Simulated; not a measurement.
# Sn2Y2Au2, r2SCAN: a self-consistent calculation at fixed positions

Program: an electronic-structure code (development build), plane waves with its own PAW datasets. The cell is a slab in vacuum. It was generated, and needn't be a real material.

## Input

Lengths are in Å, energies in eV and positions fractional. Keys for the starting density, mixing and convergence are left out.

```yaml
crystal:
  lattice:
    - [7.430555, 0.0, 0.0]
    - [-0.194401, -4.752855, 0.0]
    - [0.0, 0.0, 19.85176203]
  atoms:
    - { symbol: Sn, position: [0.461252, 0.748892, 0.42817358] }
    - { symbol: Sn, position: [0.967105, 0.717195, 0.57182642] }
    - { symbol: "Y", position: [0.237554, 0.27835, 0.50041018] }
    - { symbol: "Y", position: [0.751606, 0.260493, 0.50419896] }
    - { symbol: Au, position: [0.063629, 0.729881, 0.43427951] }
    - { symbol: Au, position: [0.54401, 0.703539, 0.56486268] }
kpoints:
  mp_grid: { grid: [3, 4, 1], shift: [0.5, 0.5, 0.0] }
magnetization:
  spin_polarized: false
scf:
  occupations: { method: fermi_dirac, width: 0.0189 }
  lower_state_search: "off"
hamiltonian:
  pseudopotentials: { kind: paw }
  xc: r2scan
efield:
  axis: 3
  dipole_correction: true
  amplitude: 0.3
basis:
  ecutwfc: 500
```

## Result

- Free energy: -46123.1989 eV per cell, -7687.1998 eV per atom (its zero depends on the PAW datasets)
- Energy extrapolated to zero smearing: -46123.1956 eV per cell
- Valence electrons: 88
- k-points at the start of the run: 6
- Spin: not polarised

Electrons near each atom are the smooth valence density's integral over a sphere (radii in Å: Sn 1.40, Y 1.40, Au 1.40). The spheres may overlap, only waves up to 11 Å⁻¹ are summed, and the values aren't ionic charges.

| Atom | Electrons |
|---|---|
| Sn 1 | 12.19 |
| Sn 2 | 12.22 |
| Y 3 | 8.73 |
| Y 4 | 8.71 |
| Au 5 | 17.82 |
| Au 6 | 17.80 |

Long-wave Fourier components of the smooth valence density, as its integral over the cell times exp(-iG·r), in electrons:

| h k l | d, Å | Re | Im |
|---|---|---|---|
| 0 0 1 | 19.852 | -80.7 | 0.13 |
| 0 0 2 | 9.926 | 61.0 | -0.35 |
| 1 0 0 | 7.424 | 0.23 | -2.47 |
| 1 0 1 | 6.954 | -7.48 | -0.11 |
| 1 0 -1 | 6.954 | 7.02 | 4.54 |
| 0 0 3 | 6.617 | -34.7 | 0.66 |
| 1 0 2 | 5.945 | 13.0 | 3.03 |
| 1 0 -2 | 5.945 | -12.5 | -6.10 |
| 0 0 4 | 4.963 | 8.53 | -0.98 |
| 1 0 3 | 4.940 | -15.7 | -5.87 |
| 1 0 -3 | 4.940 | 15.1 | 7.11 |
| 0 1 0 | 4.753 | -10.7 | 36.9 |
| 0 1 1 | 4.622 | 10.5 | -33.8 |
| 0 1 -1 | 4.622 | 9.24 | -30.0 |

This state isn't known to be the ground state.
